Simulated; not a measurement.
# K2F, PBE: a self-consistent calculation at fixed positions

Program: an electronic-structure code (development build), plane waves with its own PAW datasets. The cell is a known structure type with other elements put in, then strained and with its atoms displaced. It was generated, and needn't be a real material.

## Input

Lengths are in Å, energies in eV and positions fractional. Keys for the starting density, mixing and convergence are left out.

```yaml
crystal:
  lattice:
    - [-0.051335, 3.671436, 3.70364]
    - [3.557318, -0.009229, 3.661534]
    - [3.580283, 3.652295, -0.032194]
  atoms:
    - { symbol: K, position: [0.328517, 0.229898, 0.183143] }
    - { symbol: K, position: [0.787973, 0.746671, 0.714758] }
    - { symbol: F, position: [0.04744, 0.005979, 0.943187] }
kpoints:
  mp_grid: { grid: [4, 4, 4], shift: [0.0, 0.5, 0.0] }
magnetization:
  spin_polarized: false
scf:
  occupations: { method: fermi_dirac }
  lower_state_search: "off"
hamiltonian:
  pseudopotentials: { kind: paw }
  xc: pbe
basis:
  ecutwfc: 420
```

## Result

- Free energy: -3885.4363 eV per cell, -1295.1454 eV per atom (its zero depends on the PAW datasets)
- Energy extrapolated to zero smearing: -3885.4125 eV per cell
- Valence electrons: 25
- k-points at the start of the run: 32
- Spin: not polarised

Electrons near each atom are the smooth valence density's integral over a sphere (radii in Å: K 1.40, F 0.96). The spheres may overlap, only waves up to 11 Å⁻¹ are summed, and the values aren't ionic charges.

| Atom | Electrons |
|---|---|
| K 1 | 7.81 |
| K 2 | 7.81 |
| F 3 | 6.62 |

Long-wave Fourier components of the smooth valence density, as its integral over the cell times exp(-iG·r), in electrons:

| h k l | d, Å | Re | Im |
|---|---|---|---|
| 1 0 0 | 4.261 | 4.57 | -1.29 |
| 0 0 1 | 4.231 | 7.15 | 2.62 |
| 0 1 0 | 4.196 | 7.00 | -0.19 |
| 1 1 1 | 4.181 | 6.02 | 0.13 |
| 1 1 0 | 3.698 | -5.40 | 1.34 |
| 1 0 1 | 3.666 | -5.53 | 0.89 |
| 0 1 1 | 3.594 | -4.74 | -2.47 |
| 2 1 1 | 2.607 | 13.1 | -4.27 |
| 1 0 -1 | 2.604 | 10.6 | -8.49 |
| 0 1 -1 | 2.600 | 13.1 | -4.09 |
| 1 -1 0 | 2.576 | 12.6 | -4.91 |
| 1 1 2 | 2.557 | 12.6 | 4.76 |
| 1 2 1 | 2.551 | 13.5 | 0.79 |
| 2 1 0 | 2.238 | 4.70 | -3.50 |

This state isn't known to be the ground state.
